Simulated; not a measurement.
# BaF6Cr, PBE: a self-consistent calculation at fixed positions

Program: an electronic-structure code (development build), plane waves with its own PAW datasets. The cell is a crystal's, with a point defect. It was generated, and needn't be a real material.

## Input

Lengths are in Å, energies in eV and positions fractional. Keys for the starting density, mixing and convergence are left out.

```yaml
crystal:
  lattice:
    - [3.601627, 2.017688, 2.34961]
    - [-3.604059, 2.130492, 2.25305]
    - [0.096475, -4.126972, 2.282472]
  atoms:
    - { symbol: Ba, position: [0.531974, 0.572498, 0.542421] }
    - { symbol: F, position: [0.280221, 0.903116, 0.231836] }
    - { symbol: F, position: [0.302765, 0.259362, 0.902982] }
    - { symbol: Cr, position: [0.947432, 0.287724, 0.245222] }
    - { symbol: F, position: [0.754295, 0.032522, 0.726802] }
    - { symbol: F, position: [0.156625, 0.703654, 0.771875] }
    - { symbol: F, position: [0.747719, 0.749395, 0.130469] }
    - { symbol: F, position: [0.969883, 0.040205, 0.987253] }
kpoints:
  mp_grid: { grid: [4, 4, 4], shift: [0.0, 0.0, 0.0] }
magnetization:
  spin_polarized: false
scf:
  occupations: { method: fermi_dirac }
  lower_state_search: "off"
hamiltonian:
  pseudopotentials: { kind: paw }
  xc: pbe
basis:
  ecutwfc: 420
```

## Result

- Free energy: -14166.5677 eV per cell, -1770.8210 eV per atom (its zero depends on the PAW datasets)
- Energy extrapolated to zero smearing: -14166.4324 eV per cell
- Valence electrons: 66
- k-points at the start of the run: 36
- Spin: not polarised

Electrons near each atom are the smooth valence density's integral over a sphere (radii in Å: Ba 1.40, F 0.96, Cr 1.40). The spheres may overlap, only waves up to 11 Å⁻¹ are summed, and the values aren't ionic charges.

| Atom | Electrons |
|---|---|
| Ba 1 | 7.54 |
| F 2 | 6.60 |
| F 3 | 6.62 |
| Cr 4 | 14.09 |
| F 5 | 6.78 |
| F 6 | 6.66 |
| F 7 | 6.67 |
| F 8 | 6.92 |

Long-wave Fourier components of the smooth valence density, as its integral over the cell times exp(-iG·r), in electrons:

| h k l | d, Å | Re | Im |
|---|---|---|---|
| 1 0 0 | 4.645 | 11.0 | 0.92 |
| 0 1 0 | 4.606 | 7.04 | -1.28 |
| 0 0 1 | 4.591 | 10.9 | -3.98 |
| 0 1 -1 | 3.634 | 12.3 | -3.86 |
| 1 -1 0 | 3.600 | 4.84 | 10.5 |
| 1 0 -1 | 3.536 | 4.82 | 4.36 |
| 1 0 1 | 3.048 | 11.2 | -8.23 |
| 1 1 0 | 3.018 | 5.25 | -5.20 |
| 0 1 1 | 2.969 | 3.98 | -1.89 |
| 1 -1 1 | 2.892 | 9.11 | 1.95 |
| 1 1 -1 | 2.833 | 19.1 | -1.61 |
| 1 -1 -1 | 2.778 | 7.54 | -3.34 |
| 2 0 0 | 2.322 | -6.92 | 5.99 |
| 0 2 0 | 2.303 | -9.10 | 0.39 |

This state isn't known to be the ground state.
